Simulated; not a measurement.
# Ca2H2Br2, PBE0: a self-consistent calculation at fixed positions

Program: an electronic-structure code (development build), plane waves with its own PAW datasets. The cell is strained, with displaced atoms. It was generated, and needn't be a real material.

## Input

Lengths are in Å, energies in eV and positions fractional. Keys for the starting density, mixing and convergence are left out.

```yaml
crystal:
  lattice:
    - [3.827138, -0.011198, 0.102718]
    - [-0.011198, 3.93127, 0.053057]
    - [0.210628, 0.108795, 8.037216]
  atoms:
    - { symbol: Ca, position: [0.977057, 0.515415, 0.158099] }
    - { symbol: Ca, position: [0.500896, 0.026092, 0.837375] }
    - { symbol: H, position: [0.973761, 0.007764, 0.004007] }
    - { symbol: H, position: [0.513336, 0.511775, 0.991892] }
    - { symbol: Br, position: [0.021186, 0.484165, 0.678637] }
    - { symbol: Br, position: [0.515663, 0.034768, 0.335306] }
kpoints:
  mp_grid: { grid: [3, 3, 2], shift: [0, 0, 0] }
magnetization:
  spin_polarized: false
scf:
  occupations: { method: cold, width: 0.0486 }
hamiltonian:
  pseudopotentials: { kind: paw }
  xc: pbe0
basis:
  ecutwfc: 420
```

## Result

The hybrid ran on the mesh above. Its free energy and density were then corrected to a 5×5×3 mesh, by adding the change that a PBE run showed between the two meshes.

- Free energy: -9245.8659 eV per cell, -1540.9777 eV per atom (its zero depends on the PAW datasets)
- Valence electrons: 36
- k-points at the start of the run: 10
- Spin: not polarised

Electrons near each atom are the smooth valence density's integral over a sphere (radii in Å: Ca 1.40, H 0.66, Br 1.40). The spheres may overlap, only waves up to 11 Å⁻¹ are summed, and the values aren't ionic charges.

| Atom | Electrons |
|---|---|
| Ca 1 | 8.37 |
| Ca 2 | 8.38 |
| H 3 | 0.67 |
| H 4 | 0.67 |
| Br 5 | 6.15 |
| Br 6 | 6.13 |

Long-wave Fourier components of the smooth valence density, as its integral over the cell times exp(-iG·r), in electrons:

| h k l | d, Å | Re | Im |
|---|---|---|---|
| 0 0 1 | 8.026 | 5.63 | 0.42 |
| 0 0 2 | 4.013 | -8.71 | 0.32 |
| 0 1 0 | 3.930 | -0.13 | -1.81 |
| 1 0 0 | 3.823 | -0.09 | 1.10 |
| 0 1 1 | 3.568 | 0.60 | 4.29 |
| 1 0 1 | 3.525 | 1.92 | -3.28 |
| 0 1 -1 | 3.492 | -1.44 | -3.53 |
| 1 0 -1 | 3.382 | -1.08 | 4.86 |
| 0 1 2 | 2.847 | 1.68 | 14.4 |
| 1 0 2 | 2.845 | 0.11 | -14.1 |
| 0 1 -2 | 2.770 | -1.36 | -12.6 |
| 1 -1 0 | 2.750 | -13.3 | -1.63 |
| 1 1 0 | 2.731 | -13.3 | 1.40 |
| 1 0 -2 | 2.697 | -0.25 | 13.0 |

This state isn't known to be the ground state.
